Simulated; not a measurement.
# NZr, r2SCAN: a self-consistent calculation at fixed positions

Program: an electronic-structure code (development build), plane waves with its own PAW datasets. The cell matches entry 4303945 of the Crystallography Open Database, at 1.052 times its volume per atom.

## Input

Lengths are in Å, energies in eV and positions fractional. Keys for the starting density, mixing and convergence are left out.

```yaml
crystal:
  lattice:
    - [0.0, 2.322979, 2.322979]
    - [2.322979, 0.0, 2.322979]
    - [2.322979, 2.322979, 0.0]
  atoms:
    - { symbol: "N", position: [0.0, 0.0, 0.0] }
    - { symbol: Zr, position: [0.5, 0.5, 0.5] }
kpoints:
  mp_grid: { grid: [7, 7, 7], shift: [0.0, 0.0, 0.0] }
magnetization:
  spin_polarized: false
scf:
  occupations: { method: fermi_dirac }
  lower_state_search: "off"
hamiltonian:
  pseudopotentials: { kind: paw }
  xc: r2scan
basis:
  ecutwfc: 500
```

## Result

- Free energy: -4583.6894 eV per cell, -2291.8447 eV per atom (its zero depends on the PAW datasets)
- Energy extrapolated to zero smearing: -4583.6762 eV per cell
- Valence electrons: 17
- k-points at the start of the run: 20
- Spin: not polarised

Electrons near each atom are the smooth valence density's integral over a sphere (radii in Å: N 1.02, Zr 1.40). The spheres may overlap, only waves up to 11 Å⁻¹ are summed, and the values aren't ionic charges.

| Atom | Electrons |
|---|---|
| N 1 | 4.97 |
| Zr 2 | 10.22 |

Long-wave Fourier components of the smooth valence density, as its integral over the cell times exp(-iG·r), in electrons:

| h k l | d, Å | Re | Im |
|---|---|---|---|
| 0 0 1 | 2.682 | -2.00 | 0.00 |
| 0 1 0 | 2.682 | -2.00 | 0.00 |
| 1 0 0 | 2.682 | -2.00 | 0.00 |
| 1 1 1 | 2.682 | -2.00 | 0.00 |
| 0 1 1 | 2.323 | 6.80 | 0.00 |
| 1 0 1 | 2.323 | 6.80 | 0.00 |
| 1 1 0 | 2.323 | 6.80 | 0.00 |
| 0 1 -1 | 1.643 | 3.24 | 0.00 |
| 1 0 -1 | 1.643 | 3.24 | 0.00 |
| 1 1 2 | 1.643 | 3.24 | 0.00 |
| 1 -1 0 | 1.643 | 3.24 | 0.00 |
| 1 2 1 | 1.643 | 3.24 | 0.00 |
| 2 1 1 | 1.643 | 3.24 | 0.00 |
| 0 1 2 | 1.401 | -0.28 | 0.00 |

This state isn't known to be the ground state.
